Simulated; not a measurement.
# Sn3Rh3Ho3, r2SCAN: a self-consistent calculation at fixed positions

Program: an electronic-structure code (development build), plane waves with its own PAW datasets. The cell is strained, with displaced atoms. It was generated, and needn't be a real material.

## Input

Lengths are in Å, energies in eV and positions fractional. Keys for the starting density, mixing and convergence are left out.

```yaml
crystal:
  lattice:
    - [3.844756, 6.558744, 0.103378]
    - [-3.717553, 6.485303, -0.039804]
    - [0.071562, 0.018345, 3.743323]
  atoms:
    - { symbol: Sn, position: [0.734208, 0.269284, 0.507608] }
    - { symbol: Sn, position: [0.264102, 0.997683, 0.534184] }
    - { symbol: Sn, position: [0.98721, 0.753557, 0.442903] }
    - { symbol: Rh, position: [0.970303, 0.014077, 0.057582] }
    - { symbol: Ho, position: [0.391112, 0.591514, 0.002834] }
    - { symbol: Ho, position: [0.578223, 0.006427, 0.997007] }
    - { symbol: Ho, position: [0.00125, 0.412101, 0.007332] }
    - { symbol: Rh, position: [0.329119, 0.345507, 0.486668] }
    - { symbol: Rh, position: [0.676729, 0.664142, 0.491881] }
kpoints:
  mp_grid: { grid: [3, 3, 5], shift: [0.0, 0.0, 0.5] }
magnetization:
  spin_polarized: false
scf:
  occupations: { method: fermi_dirac }
  lower_state_search: standard
hamiltonian:
  pseudopotentials: { kind: paw }
  xc: r2scan
basis:
  ecutwfc: 500
```

## Result

- Free energy: -71352.4521 eV per cell, -7928.0502 eV per atom (its zero depends on the PAW datasets)
- Energy extrapolated to zero smearing: -71351.8918 eV per cell
- Valence electrons: 156
- k-points at the start of the run: 23
- Spin: not polarised

Electrons near each atom are the smooth valence density's integral over a sphere (radii in Å: Sn 1.40, Rh 1.40, Ho 1.40). The spheres may overlap, only waves up to 11 Å⁻¹ are summed, and the values aren't ionic charges.

| Atom | Electrons |
|---|---|
| Sn 1 | 12.50 |
| Sn 2 | 12.38 |
| Sn 3 | 12.54 |
| Rh 4 | 16.58 |
| Ho 5 | 19.00 |
| Ho 6 | 19.00 |
| Ho 7 | 19.00 |
| Rh 8 | 16.39 |
| Rh 9 | 16.35 |

Long-wave Fourier components of the smooth valence density, as its integral over the cell times exp(-iG·r), in electrons:

| h k l | d, Å | Re | Im |
|---|---|---|---|
| 1 0 0 | 6.594 | -1.48 | 0.94 |
| 1 1 0 | 6.521 | -2.99 | 3.84 |
| 0 1 0 | 6.485 | -3.23 | -0.98 |
| 2 1 0 | 3.800 | 9.63 | -9.56 |
| 1 -1 0 | 3.779 | 5.58 | 12.1 |
| 0 0 1 | 3.741 | 4.76 | -7.79 |
| 1 2 0 | 3.737 | 6.37 | 7.66 |
| 1 0 1 | 3.308 | 7.20 | -8.84 |
| 2 0 0 | 3.297 | 14.0 | 7.91 |
| 0 1 -1 | 3.280 | 3.05 | -0.81 |
| 2 2 0 | 3.260 | 18.7 | 6.60 |
| 1 1 1 | 3.258 | 9.54 | -0.32 |
| 0 2 0 | 3.243 | 19.7 | -0.14 |
| 1 1 -1 | 3.232 | -1.02 | 5.25 |

This state isn't known to be the ground state.
